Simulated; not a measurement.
# Ti2S6Ba2, a composed functional: a self-consistent calculation at fixed positions

Program: an electronic-structure code (development build), plane waves with its own PAW datasets. The cell is disordered. It was generated, and needn't be a real material.

## Input

Lengths are in Å, energies in eV and positions fractional. Keys for the starting density, mixing and convergence are left out.

```yaml
crystal:
  lattice:
    - [6.289533, -0.125964, 0.189039]
    - [0.373738, 6.735857, 1.134294]
    - [-0.225531, -1.263111, 5.886005]
  atoms:
    - { symbol: Ti, position: [0.183155, 0.876231, 0.119969] }
    - { symbol: Ti, position: [0.802595, 0.666969, 0.871146] }
    - { symbol: S, position: [0.759554, 0.328767, 0.114973] }
    - { symbol: S, position: [0.820822, 0.38228, 0.517092] }
    - { symbol: S, position: [0.078003, 0.332157, 0.823465] }
    - { symbol: S, position: [0.37633, 0.554743, 0.852797] }
    - { symbol: S, position: [0.154666, 0.747233, 0.597358] }
    - { symbol: S, position: [0.566614, 0.238529, 0.767094] }
    - { symbol: Ba, position: [0.682205, 0.917476, 0.384078] }
    - { symbol: Ba, position: [0.285097, 0.360154, 0.309783] }
kpoints:
  mp_grid: { grid: [3, 3, 3], shift: [0.5, 0.0, 0.5] }
magnetization:
  spin_polarized: false
scf:
  occupations: { method: methfessel_paxton, width: 0.0997 }
  lower_state_search: "off"
hamiltonian:
  pseudopotentials: { kind: paw }
  xc: { exchange: b88, correlation: lyp }
basis:
  ecutwfc: 420
```

## Result

- Free energy: -22387.6361 eV per cell, -2238.7636 eV per atom (its zero depends on the PAW datasets)
- Energy extrapolated to zero smearing: -22387.6349 eV per cell
- Valence electrons: 80
- k-points at the start of the run: 14
- Spin: not polarised

Electrons near each atom are the smooth valence density's integral over a sphere (radii in Å: Ti 1.40, S 1.32, Ba 1.40). The spheres may overlap, only waves up to 11 Å⁻¹ are summed, and the values aren't ionic charges.

| Atom | Electrons |
|---|---|
| Ti 1 | 10.50 |
| Ti 2 | 10.51 |
| S 3 | 5.23 |
| S 4 | 5.26 |
| S 5 | 5.24 |
| S 6 | 5.26 |
| S 7 | 5.20 |
| S 8 | 5.22 |
| Ba 9 | 7.37 |
| Ba 10 | 7.40 |

Long-wave Fourier components of the smooth valence density, as the integral over the cell of the density times exp(-iG·r), in electrons:

| h k l | d, Å | Re | Im |
|---|---|---|---|
| 0 1 0 | 6.828 | -9.26 | 3.78 |
| 1 0 0 | 6.289 | 4.58 | 1.32 |
| 0 0 1 | 6.018 | 6.97 | 2.17 |
| 1 1 0 | 4.720 | 1.02 | 2.98 |
| 0 1 -1 | 4.622 | -0.59 | 16.7 |
| 1 -1 0 | 4.537 | -2.89 | -8.61 |
| 0 1 1 | 4.414 | -4.19 | -6.03 |
| 1 0 -1 | 4.352 | 9.90 | -2.91 |
| 1 0 1 | 4.343 | -4.04 | -1.25 |
| 1 1 -1 | 3.776 | 3.83 | -0.92 |
| 1 -1 1 | 3.675 | 5.69 | -7.87 |
| 1 1 1 | 3.655 | 3.13 | -11.2 |
| 1 -1 -1 | 3.572 | 1.85 | -10.6 |
| 0 2 0 | 3.414 | -9.50 | 14.8 |

This state isn't known to be the ground state.
